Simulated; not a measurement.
# B2Na6S6, r2SCAN: a self-consistent calculation at fixed positions

Program: an electronic-structure code (development build), plane waves with its own PAW datasets. The cell is a slab in vacuum. It was generated, and needn't be a real material.

## Input

Lengths are in Å, energies in eV and positions fractional. Keys for the starting density, mixing and convergence are left out.

```yaml
crystal:
  lattice:
    - [8.426708, 0.0, 0.0]
    - [0.093223, -7.095454, 0.0]
    - [0.0, 0.0, 16.492509]
  atoms:
    - { symbol: B, position: [0.446155, 0.265867, 0.278875] }
    - { symbol: B, position: [0.064323, 0.9417, 0.185642] }
    - { symbol: Na, position: [0.387707, 0.099021, 0.132168] }
    - { symbol: Na, position: [0.974819, 0.161831, 0.029344] }
    - { symbol: Na, position: [0.426315, 0.604161, 0.038289] }
    - { symbol: Na, position: [0.851383, 0.565837, 0.149029] }
    - { symbol: S, position: [0.527908, 0.38101, 0.202657] }
    - { symbol: S, position: [0.949351, 0.774704, 0.270299] }
    - { symbol: Na, position: [0.718611, 0.134989, 0.24846] }
    - { symbol: Na, position: [0.22937, 0.623029, 0.247952] }
    - { symbol: S, position: [0.712616, 0.904501, 0.05726] }
    - { symbol: S, position: [0.430198, 0.031764, 0.280991] }
    - { symbol: S, position: [0.158456, 0.850284, 0.088253] }
    - { symbol: S, position: [0.053313, 0.211704, 0.175903] }
kpoints:
  mp_grid: { grid: [2, 3, 1], shift: [0.0, 0.5, 0.0] }
magnetization:
  spin_polarized: false
scf:
  occupations: { method: fermi_dirac, width: 0.0172 }
  lower_state_search: "off"
hamiltonian:
  pseudopotentials: { kind: paw }
  xc: r2scan
basis:
  ecutwfc: 500
```

## Result

- Free energy: -14687.1547 eV per cell, -1049.0825 eV per atom (its zero depends on the PAW datasets)
- Energy extrapolated to zero smearing: -14687.1547 eV per cell
- Valence electrons: 96
- k-points at the start of the run: 4
- Spin: not polarised

Electrons near each atom are the smooth valence density's integral over a sphere (radii in Å: B 1.15, Na 1.40, S 1.32). The spheres may overlap, only waves up to 11 Å⁻¹ are summed, and the values aren't ionic charges.

| Atom | Electrons |
|---|---|
| B 1 | 3.41 |
| B 2 | 2.74 |
| Na 3 | 8.38 |
| Na 4 | 8.26 |
| Na 5 | 8.10 |
| Na 6 | 8.21 |
| S 7 | 5.67 |
| S 8 | 5.29 |
| Na 9 | 8.33 |
| Na 10 | 8.21 |
| S 11 | 5.09 |
| S 12 | 5.60 |
| S 13 | 5.42 |
| S 14 | 5.42 |

Long-wave Fourier components of the smooth valence density, as its integral over the cell times exp(-iG·r), in electrons:

| h k l | d, Å | Re | Im |
|---|---|---|---|
| 0 0 1 | 16.492 | 42.2 | -68.3 |
| 1 0 0 | 8.426 | 0.72 | -3.48 |
| 0 0 2 | 8.246 | -20.6 | -37.5 |
| 1 0 1 | 7.503 | 0.25 | -0.59 |
| 1 0 -1 | 7.503 | 5.97 | -1.74 |
| 0 1 0 | 7.096 | 10.3 | -2.28 |
| 0 1 1 | 6.518 | 0.92 | -5.68 |
| 0 1 -1 | 6.518 | 7.75 | 6.48 |
| 1 0 2 | 5.894 | 0.57 | -2.84 |
| 1 0 -2 | 5.894 | 3.93 | 4.20 |
| 0 0 3 | 5.497 | -4.98 | 4.72 |
| 1 1 0 | 5.463 | 8.20 | 7.26 |
| 1 -1 0 | 5.393 | -3.74 | -2.63 |
| 0 1 2 | 5.378 | -0.61 | 3.41 |

This state isn't known to be the ground state.
